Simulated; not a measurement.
# PtRh2Br5I, PBE: a self-consistent calculation at fixed positions

Program: an electronic-structure code (development build), plane waves with its own PAW datasets. The cell is a crystal's, with a point defect. It was generated, and needn't be a real material.

## Input

Lengths are in Å, energies in eV and positions fractional. Keys for the starting density, mixing and convergence are left out.

```yaml
crystal:
  lattice:
    - [0.082918, 4.898941, 5.081548]
    - [4.817413, 0.005957, 5.158509]
    - [4.867922, 5.026411, -0.044551]
  atoms:
    - { symbol: Pt, position: [0.972279, 0.030545, 0.987032] }
    - { symbol: Rh, position: [0.19967, 0.233397, 0.309055] }
    - { symbol: Rh, position: [0.71009, 0.782875, 0.743925] }
    - { symbol: Br, position: [0.779797, 0.199195, 0.311361] }
    - { symbol: Br, position: [0.20849, 0.773081, 0.248679] }
    - { symbol: Br, position: [0.191513, 0.80569, 0.783631] }
    - { symbol: Br, position: [0.684008, 0.232025, 0.822661] }
    - { symbol: I, position: [0.225242, 0.230659, 0.740566] }
    - { symbol: Br, position: [0.772441, 0.775325, 0.22109] }
kpoints:
  mp_grid: { grid: [3, 3, 3], shift: [0.0, 0.0, 0.5] }
magnetization:
  spin_polarized: false
scf:
  occupations: { method: fermi_dirac }
  lower_state_search: "off"
hamiltonian:
  pseudopotentials: { kind: paw }
  xc: pbe
basis:
  ecutwfc: 420
```

## Result

- Free energy: -46748.6141 eV per cell, -5194.2905 eV per atom (its zero depends on the PAW datasets)
- Energy extrapolated to zero smearing: -46748.2800 eV per cell
- Valence electrons: 104
- k-points at the start of the run: 14
- Spin: not polarised

Electrons near each atom are the smooth valence density's integral over a sphere (radii in Å: Pt 1.40, Rh 1.40, Br 1.40, I 1.40). The spheres may overlap, only waves up to 11 Å⁻¹ are summed, and the values aren't ionic charges.

| Atom | Electrons |
|---|---|
| Pt 1 | 17.95 |
| Rh 2 | 15.61 |
| Rh 3 | 15.60 |
| Br 4 | 6.10 |
| Br 5 | 6.08 |
| Br 6 | 6.69 |
| Br 7 | 6.22 |
| I 8 | 15.23 |
| Br 9 | 6.16 |

Long-wave Fourier components of the smooth valence density, as its integral over the cell times exp(-iG·r), in electrons:

| h k l | d, Å | Re | Im |
|---|---|---|---|
| 0 0 1 | 5.815 | 11.1 | 10.9 |
| 1 1 1 | 5.751 | 21.2 | -7.03 |
| 0 1 0 | 5.731 | 27.3 | -12.1 |
| 1 0 0 | 5.619 | 21.1 | -5.83 |
| 1 1 0 | 5.141 | -11.0 | -5.09 |
| 1 0 1 | 4.957 | 4.09 | 0.50 |
| 0 1 1 | 4.800 | 5.64 | 7.65 |
| 0 1 -1 | 3.612 | 19.0 | 0.19 |
| 2 1 1 | 3.526 | 21.0 | 2.61 |
| 1 2 1 | 3.521 | 22.5 | -3.07 |
| 1 1 2 | 3.497 | 35.9 | 8.49 |
| 1 0 -1 | 3.496 | 17.4 | 12.1 |
| 1 -1 0 | 3.402 | 35.4 | 9.34 |
| 1 1 -1 | 3.092 | 16.5 | 10.7 |

This state isn't known to be the ground state.
